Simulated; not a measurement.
# MnNi, PBE: a self-consistent calculation at fixed positions

Program: an electronic-structure code (development build), plane waves with its own PAW datasets. The cell is a known structure type with other elements put in, at an estimated volume, with no exact symmetry. It was generated, and needn't be a real material.

## Input

Lengths are in Å, energies in eV and positions fractional. Keys for the starting density, mixing and convergence are left out.

```yaml
crystal:
  lattice:
    - [2.5906812, -0.06261456, 0.00610339]
    - [0.02470235, 2.62621076, 0.03242299]
    - [-0.2132182, -0.02294824, 3.86814262]
  atoms:
    - { symbol: Mn, position: [0.002244694, 0.981924601, 0.008839151], spin: 2.86, spin_axis: [-0.69808, -0.21277, -0.68368] }
    - { symbol: Ni, position: [0.501322285, 0.486714565, 0.494855872], spin: 1.27, spin_axis: [-0.97487, 0.12422, 0.1849] }
kpoints:
  mp_grid: { grid: [7, 7, 5], shift: [0.5, 0.5, 0.0] }
magnetization:
  noncollinear: true
  spin_orbit: false
scf:
  occupations: { method: methfessel_paxton, width: 0.1087 }
hamiltonian:
  pseudopotentials: { kind: paw }
  xc: pbe
basis:
  ecutwfc: 420
```

## Result

The moments were held by a constraint that the input above leaves out: spin_locking {"lock_directions": true}.

- Free energy: -9738.2095 eV per cell, -4869.1047 eV per atom (its zero depends on the PAW datasets)
- Energy extrapolated to zero smearing: -9738.2096 eV per cell
- Valence electrons: 33
- k-points at the start of the run: 123
- Spin: spinor wavefunctions
- Total spin moment of the cell: about (-2.9, -0.7, -2.3) μB

Electrons near each atom are the smooth valence density's integral over a sphere (radii in Å: Mn 1.40, Ni 1.38). The spheres may overlap, only waves up to 11 Å⁻¹ are summed, and the values aren't ionic charges. The spin moments are the program's own, under a smooth weight round each atom that overlaps its neighbours', so an atom can show some of a neighbour's spin and they needn't add up to the total.

| Atom | Electrons | Spin moment (x, y, z), μB |
|---|---|---|
| Mn 1 | 14.41 | -2.27, -0.69, -2.23 |
| Ni 2 | 17.69 | -0.45, 0.04, 0.04 |

Long-wave Fourier components of the smooth valence density, as the integral over the cell of the density times exp(-iG·r), in electrons:

| h k l | d, Å | Re | Im |
|---|---|---|---|
| 0 0 1 | 3.869 | -3.26 | -1.15 |
| 0 1 0 | 2.626 | -3.21 | 0.02 |
| 1 0 0 | 2.588 | -3.19 | -0.03 |
| 1 0 -1 | 2.205 | 19.4 | -0.12 |
| 0 1 1 | 2.178 | 19.2 | 1.76 |
| 0 1 -1 | 2.168 | 19.1 | 1.93 |
| 1 0 1 | 2.100 | 18.7 | -0.28 |
| 0 0 2 | 1.934 | 17.3 | -0.15 |
| 1 -1 0 | 1.857 | 16.6 | -1.78 |
| 1 1 0 | 1.830 | 16.4 | 1.40 |
| 1 -1 -1 | 1.702 | -2.68 | 0.66 |
| 1 1 -1 | 1.676 | -2.78 | 0.57 |
| 1 -1 1 | 1.648 | -2.77 | -0.57 |
| 1 1 1 | 1.633 | -2.63 | -0.66 |
